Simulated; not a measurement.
# BaZrO3, a composed functional: a self-consistent calculation at fixed positions

Program: an electronic-structure code (development build), plane waves with its own PAW datasets. The cell is a known structure type with other elements put in, at an estimated volume. It was generated, and needn't be a real material.

## Input

Lengths are in Å, energies in eV and positions fractional. Keys for the starting density, mixing and convergence are left out.

```yaml
crystal:
  lattice:
    - [4.237375, 0.0, 0.0]
    - [0.0, 4.237375, 0.0]
    - [0.0, 0.0, 4.237375]
  atoms:
    - { symbol: Ba, position: [0.5, 0.5, 0.5] }
    - { symbol: Zr, position: [0.0, 0.0, 0.0] }
    - { symbol: O, position: [0.5, 0.0, 0.0] }
    - { symbol: O, position: [0.0, 0.5, 0.0] }
    - { symbol: O, position: [0.0, 0.0, 0.5] }
kpoints:
  mp_grid: { grid: [3, 3, 3], shift: [0, 0, 0] }
magnetization:
  spin_polarized: false
scf:
  occupations: { method: fermi_dirac, width: 0.0137 }
hamiltonian:
  pseudopotentials: { kind: paw }
  xc:
    exchange: pbe
    correlation: pbe
    exx: { coeff: 0.316, omega: 0.224 }
basis:
  ecutwfc: 420
```

## Result

The hybrid ran on the mesh above. Its free energy and density were then corrected to a 4×4×4 mesh, by adding the change that a PBE run showed between the two meshes.

- Free energy: -11853.2853 eV per cell, -2370.6571 eV per atom (its zero depends on the PAW datasets)
- Valence electrons: 40
- k-points at the start of the run: 4
- Spin: not polarised

Electrons near each atom are the smooth valence density's integral over a sphere (radii in Å: Ba 1.40, Zr 1.40, O 0.95). The spheres may overlap, only waves up to 11 Å⁻¹ are summed, and the values aren't ionic charges.

| Atom | Electrons |
|---|---|
| Ba 1 | 7.33 |
| Zr 2 | 10.24 |
| O 3 | 5.76 |
| O 4 | 5.76 |
| O 5 | 5.76 |

Long-wave Fourier components of the smooth valence density, as its integral over the cell times exp(-iG·r), in electrons:

| h k l | d, Å | Re | Im |
|---|---|---|---|
| 0 0 1 | 4.237 | 7.72 | 0.00 |
| 0 1 0 | 4.237 | 7.72 | 0.00 |
| 1 0 0 | 4.237 | 7.72 | 0.00 |
| 0 1 1 | 2.996 | 4.60 | 0.00 |
| 0 1 -1 | 2.996 | 4.60 | 0.00 |
| 1 0 1 | 2.996 | 4.60 | 0.00 |
| 1 0 -1 | 2.996 | 4.60 | 0.00 |
| 1 1 0 | 2.996 | 4.60 | 0.00 |
| 1 -1 0 | 2.996 | 4.60 | 0.00 |
| 1 1 1 | 2.446 | -9.34 | 0.00 |
| 1 1 -1 | 2.446 | -9.34 | 0.00 |
| 1 -1 1 | 2.446 | -9.34 | 0.00 |
| 1 -1 -1 | 2.446 | -9.34 | 0.00 |
| 0 0 2 | 2.119 | 14.7 | 0.00 |

This state isn't known to be the ground state.
